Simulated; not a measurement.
# MnBi2Te4, PBE: a self-consistent calculation at fixed positions

Program: an electronic-structure code (development build), plane waves with its own PAW datasets. The cell is strained, with displaced atoms. It was generated, and needn't be a real material.

## Input

Lengths are in Å, energies in eV and positions fractional. Keys for the starting density, mixing and convergence are left out.

```yaml
crystal:
  lattice:
    - [2.16978, 3.758145, -6.0e-05]
    - [-2.16984, 3.75818, -0.000146]
    - [0.000291, -2.505816, 13.6558]
  atoms:
    - { symbol: Mn, position: [0.950527, 0.016821, 0.999768] }
    - { symbol: Bi, position: [0.501215, 0.398423, 0.276281] }
    - { symbol: Bi, position: [0.574425, 0.579564, 0.719844] }
    - { symbol: Te, position: [0.090918, 0.192226, 0.410985] }
    - { symbol: Te, position: [0.884466, 0.805937, 0.589462] }
    - { symbol: Te, position: [0.311784, 0.305024, 0.888601] }
    - { symbol: Te, position: [0.734146, 0.673889, 0.12367] }
kpoints:
  mp_grid: { grid: [5, 5, 2], shift: [0.5, 0.5, 0.0] }
magnetization:
  spin_polarized: false
scf:
  occupations: { method: gaussian, width: 0.2072 }
  lower_state_search: "off"
hamiltonian:
  pseudopotentials: { kind: paw }
  xc: pbe
basis:
  ecutwfc: 420
```

## Result

- Free energy: -56610.0091 eV per cell, -8087.1442 eV per atom (its zero depends on the PAW datasets)
- Energy extrapolated to zero smearing: -56609.8775 eV per cell
- Valence electrons: 109
- k-points at the start of the run: 26
- Spin: not polarised

Electrons near each atom are the smooth valence density's integral over a sphere (radii in Å: Mn 1.40, Bi 1.40, Te 1.40). The spheres may overlap, only waves up to 11 Å⁻¹ are summed, and the values aren't ionic charges.

| Atom | Electrons |
|---|---|
| Mn 1 | 13.98 |
| Bi 2 | 12.73 |
| Bi 3 | 12.69 |
| Te 4 | 14.08 |
| Te 5 | 14.03 |
| Te 6 | 14.02 |
| Te 7 | 14.04 |

Long-wave Fourier components of the smooth valence density, as its integral over the cell times exp(-iG·r), in electrons:

| h k l | d, Å | Re | Im |
|---|---|---|---|
| 0 0 1 | 13.656 | 6.28 | -0.90 |
| 0 0 2 | 6.828 | 4.59 | -0.75 |
| 0 0 3 | 4.552 | 11.6 | 2.14 |
| 0 1 0 | 3.743 | -5.63 | -2.92 |
| 1 0 0 | 3.743 | 5.24 | 10.1 |
| 1 1 -1 | 3.743 | 8.49 | 6.74 |
| 0 1 -1 | 3.697 | 8.83 | -2.59 |
| 1 0 -1 | 3.696 | -7.59 | 3.03 |
| 1 1 0 | 3.696 | 0.76 | 1.00 |
| 1 1 -2 | 3.528 | -5.75 | 1.86 |
| 1 0 1 | 3.528 | -1.46 | 0.26 |
| 0 1 1 | 3.528 | -5.76 | -1.60 |
| 0 1 -2 | 3.416 | -12.2 | -3.73 |
| 1 0 -2 | 3.416 | 0.27 | 0.62 |

This state isn't known to be the ground state.
